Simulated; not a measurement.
# Au4I4, a composed functional: a self-consistent calculation at fixed positions

Program: an electronic-structure code (development build), plane waves with its own PAW datasets. The cell is strained, with displaced atoms. It was generated, and needn't be a real material.

## Input

Lengths are in Å, energies in eV and positions fractional. Keys for the starting density, mixing and convergence are left out.

```yaml
crystal:
  lattice:
    - [4.44605, -0.000175, -0.000486]
    - [-0.000175, 4.444811, 0.000269]
    - [-0.001535, 0.00085, 14.0301]
  atoms:
    - { symbol: Au, position: [0.967049, 0.978124, 0.007315] }
    - { symbol: Au, position: [0.578895, 0.982447, 0.504807] }
    - { symbol: Au, position: [0.504936, 0.471243, 0.994028] }
    - { symbol: Au, position: [0.980264, 0.525072, 0.486987] }
    - { symbol: I, position: [0.270606, 0.229181, 0.157288] }
    - { symbol: I, position: [0.151294, 0.281372, 0.649588] }
    - { symbol: I, position: [0.74678, 0.7576, 0.330725] }
    - { symbol: I, position: [0.758711, 0.782334, 0.850519] }
kpoints:
  mp_grid: { grid: [4, 4, 2], shift: [0.5, 0.5, 0.0] }
magnetization:
  spin_polarized: false
scf:
  occupations: { method: fermi_dirac }
  lower_state_search: "off"
hamiltonian:
  pseudopotentials: { kind: paw }
  xc: { exchange: b88, correlation: pbe }
basis:
  ecutwfc: 420
```

## Result

- Free energy: -82901.1462 eV per cell, -10362.6433 eV per atom (its zero depends on the PAW datasets)
- Energy extrapolated to zero smearing: -82901.1460 eV per cell
- Valence electrons: 144
- k-points at the start of the run: 16
- Spin: not polarised

Electrons near each atom are the smooth valence density's integral over a sphere (radii in Å: Au 1.40, I 1.40). The spheres may overlap, only waves up to 11 Å⁻¹ are summed, and the values aren't ionic charges.

| Atom | Electrons |
|---|---|
| Au 1 | 17.79 |
| Au 2 | 17.67 |
| Au 3 | 17.72 |
| Au 4 | 17.80 |
| I 5 | 15.06 |
| I 6 | 15.05 |
| I 7 | 15.08 |
| I 8 | 15.13 |

Long-wave Fourier components of the smooth valence density, as its integral over the cell times exp(-iG·r), in electrons:

| h k l | d, Å | Re | Im |
|---|---|---|---|
| 0 0 1 | 14.030 | 1.12 | -2.68 |
| 0 0 2 | 7.015 | 45.4 | 0.42 |
| 0 0 3 | 4.677 | 0.53 | 4.08 |
| 1 0 0 | 4.446 | 7.72 | 15.1 |
| 0 1 0 | 4.445 | 2.59 | 3.46 |
| 1 0 -1 | 4.239 | -5.43 | -10.2 |
| 1 0 1 | 4.238 | -7.90 | 0.49 |
| 0 1 1 | 4.237 | 4.47 | -4.41 |
| 0 1 -1 | 4.237 | 2.62 | -1.50 |
| 1 0 -2 | 3.756 | 40.6 | 13.4 |
| 1 0 2 | 3.755 | -41.6 | 5.17 |
| 0 1 2 | 3.755 | -43.6 | -0.23 |
| 0 1 -2 | 3.754 | 42.4 | 3.20 |
| 0 0 4 | 3.507 | 20.0 | 0.26 |

This state isn't known to be the ground state.
